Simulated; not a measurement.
# Cr2F8Sr2, PBEsol +U: a self-consistent calculation at fixed positions

Program: an electronic-structure code (development build), plane waves with its own PAW datasets. The cell is strained, with displaced atoms. It was generated, and needn't be a real material.

## Input

Lengths are in Å, energies in eV and positions fractional. Keys for the starting density, mixing and convergence are left out.

```yaml
crystal:
  lattice:
    - [-0.123604, 5.576036, 0.036076]
    - [5.549496, -0.123604, 0.120088]
    - [2.597367, 2.691494, -5.386439]
  atoms:
    - { symbol: Cr, position: [0.525658, 0.000203, 0.012797] }
    - { symbol: Cr, position: [0.015529, 0.482977, 0.968681] }
    - { symbol: F, position: [0.784064, 0.290744, 0.758564] }
    - { symbol: F, position: [0.360463, 0.50289, 0.739401] }
    - { symbol: F, position: [0.437695, 0.929513, 0.76504] }
    - { symbol: F, position: [0.960252, 0.833921, 0.726899] }
    - { symbol: F, position: [0.653393, 0.558698, 0.241214] }
    - { symbol: F, position: [0.21364, 0.704288, 0.236667] }
    - { symbol: F, position: [0.026913, 0.206517, 0.262469] }
    - { symbol: F, position: [0.547455, 0.0653, 0.279484] }
    - { symbol: Sr, position: [0.230594, 0.23383, 0.497674] }
    - { symbol: Sr, position: [0.71132, 0.791378, 0.467711] }
kpoints:
  mp_grid: { grid: [4, 4, 4], shift: [0.5, 0.0, 0.0] }
magnetization:
  spin_polarized: false
scf:
  occupations: { method: fermi_dirac }
  lower_state_search: "off"
hamiltonian:
  pseudopotentials: { kind: paw }
  xc: pbesol
  hubbard:
    projectors: all-electron-ortho-atomic
    sites: [{ species: Cr, l: d, u: 4.19, j: 0.66 }]
basis:
  ecutwfc: 420
```

## Result

- Free energy: -20089.1498 eV per cell, -1674.0958 eV per atom (its zero depends on the PAW datasets)
- Energy extrapolated to zero smearing: -20089.1495 eV per cell
- Valence electrons: 104
- k-points at the start of the run: 32
- Spin: not polarised

Electrons near each atom are the smooth valence density's integral over a sphere (radii in Å: Cr 1.40, F 0.96, Sr 1.40). The spheres may overlap, only waves up to 11 Å⁻¹ are summed, and the values aren't ionic charges.

| Atom | Electrons |
|---|---|
| Cr 1 | 13.68 |
| Cr 2 | 13.17 |
| F 3 | 6.74 |
| F 4 | 6.78 |
| F 5 | 6.72 |
| F 6 | 6.72 |
| F 7 | 6.70 |
| F 8 | 6.71 |
| F 9 | 6.74 |
| F 10 | 6.81 |
| Sr 11 | 8.21 |
| Sr 12 | 8.38 |

Eigenvalues of the Hubbard occupation matrices (for one spin):

- Cr 1 3d: 0.06 0.07 0.18 0.96 0.99
- Cr 2 3d: 0.05 0.06 0.15 0.98 0.99

Long-wave Fourier components of the smooth valence density, as its integral over the cell times exp(-iG·r), in electrons:

| h k l | d, Å | Re | Im |
|---|---|---|---|
| 0 0 1 | 5.460 | 7.56 | -0.22 |
| 0 1 0 | 5.030 | 3.48 | 0.64 |
| 1 0 0 | 4.992 | -5.33 | 0.92 |
| 1 0 1 | 4.934 | 1.09 | 3.66 |
| 0 1 1 | 4.858 | -4.39 | -2.38 |
| 1 -1 0 | 4.020 | -18.3 | 9.28 |
| 1 1 1 | 3.844 | -16.4 | 4.95 |
| 1 -1 1 | 3.270 | -28.2 | -1.02 |
| 1 -1 -1 | 3.205 | -30.7 | 2.69 |
| 1 1 0 | 3.204 | -20.0 | -1.22 |
| 0 1 -1 | 3.105 | -1.54 | 1.60 |
| 1 1 2 | 3.086 | -33.4 | -5.19 |
| 1 0 -1 | 3.067 | -0.75 | -1.74 |
| 1 0 2 | 3.028 | 0.28 | 1.80 |

A later search on this cell and these settings reached a state 9.0 meV per atom lower, so the state above isn't the ground state.
